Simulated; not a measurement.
# Er4C4Se8, PBE: a self-consistent calculation at fixed positions

Program: an electronic-structure code (development build), plane waves with its own PAW datasets. The cell is a known structure type with other elements put in, then strained and with its atoms displaced. It was generated, and needn't be a real material.

## Input

Lengths are in Å, energies in eV and positions fractional. Keys for the starting density, mixing and convergence are left out.

```yaml
crystal:
  lattice:
    - [13.502136, -0.004757, 0.012319]
    - [-0.001412, 4.030384, -0.003032]
    - [0.005793, -0.004802, 6.344057]
  atoms:
    - { symbol: Er, position: [0.13557, 0.250712, 0.491245] }
    - { symbol: Er, position: [0.36277, 0.756416, 0.999812] }
    - { symbol: Er, position: [0.634081, 0.257522, 0.008153] }
    - { symbol: Er, position: [0.870053, 0.753055, 0.512403] }
    - { symbol: C, position: [0.452528, 0.256561, 0.39069] }
    - { symbol: C, position: [0.053788, 0.765575, 0.881394] }
    - { symbol: C, position: [0.943985, 0.243404, 0.109206] }
    - { symbol: C, position: [0.551225, 0.749074, 0.60636] }
    - { symbol: Se, position: [0.290701, 0.232331, 0.231098] }
    - { symbol: Se, position: [0.206786, 0.748805, 0.727803] }
    - { symbol: Se, position: [0.791012, 0.25217, 0.267388] }
    - { symbol: Se, position: [0.710069, 0.738167, 0.769546] }
    - { symbol: Se, position: [0.461961, 0.247145, 0.759038] }
    - { symbol: Se, position: [0.039331, 0.750011, 0.26456] }
    - { symbol: Se, position: [0.960969, 0.26525, 0.744507] }
    - { symbol: Se, position: [0.538361, 0.773394, 0.244913] }
kpoints:
  mp_grid: { grid: [2, 5, 3], shift: [0.0, 0.5, 0.5] }
magnetization:
  spin_polarized: false
scf:
  occupations: { method: fermi_dirac }
  lower_state_search: "off"
hamiltonian:
  pseudopotentials: { kind: paw }
  xc: pbe
basis:
  ecutwfc: 420
```

## Result

- Free energy: -93096.0446 eV per cell, -5818.5028 eV per atom (its zero depends on the PAW datasets)
- Energy extrapolated to zero smearing: -93094.9763 eV per cell
- Valence electrons: 232
- k-points at the start of the run: 16
- Spin: not polarised

Electrons near each atom are the smooth valence density's integral over a sphere (radii in Å: Er 1.40, C 1.06, Se 1.40). The spheres may overlap, only waves up to 11 Å⁻¹ are summed, and the values aren't ionic charges.

| Atom | Electrons |
|---|---|
| Er 1 | 20.18 |
| Er 2 | 20.15 |
| Er 3 | 20.15 |
| Er 4 | 20.15 |
| C 5 | 3.14 |
| C 6 | 3.14 |
| C 7 | 3.15 |
| C 8 | 3.14 |
| Se 9 | 15.15 |
| Se 10 | 15.14 |
| Se 11 | 15.11 |
| Se 12 | 15.10 |
| Se 13 | 14.98 |
| Se 14 | 14.99 |
| Se 15 | 15.02 |
| Se 16 | 15.01 |

Long-wave Fourier components of the smooth valence density, as its integral over the cell times exp(-iG·r), in electrons:

| h k l | d, Å | Re | Im |
|---|---|---|---|
| 1 0 0 | 13.502 | 0.80 | -0.57 |
| 2 0 0 | 6.751 | 2.75 | -0.36 |
| 0 0 1 | 6.344 | -0.75 | -0.47 |
| 1 0 1 | 5.746 | -47.0 | 2.25 |
| 1 0 -1 | 5.738 | -44.6 | -0.66 |
| 2 0 1 | 4.627 | 0.96 | 1.25 |
| 2 0 -1 | 4.619 | -4.98 | 0.36 |
| 3 0 0 | 4.501 | -0.29 | 2.03 |
| 0 1 0 | 4.030 | 1.47 | -0.04 |
| 1 -1 0 | 3.863 | -3.34 | -4.20 |
| 1 1 0 | 3.861 | -1.87 | -1.93 |
| 3 0 1 | 3.674 | 59.8 | -1.65 |
| 3 0 -1 | 3.668 | 60.2 | 0.55 |
| 2 -1 0 | 3.462 | 12.0 | 0.96 |

This state isn't known to be the ground state.
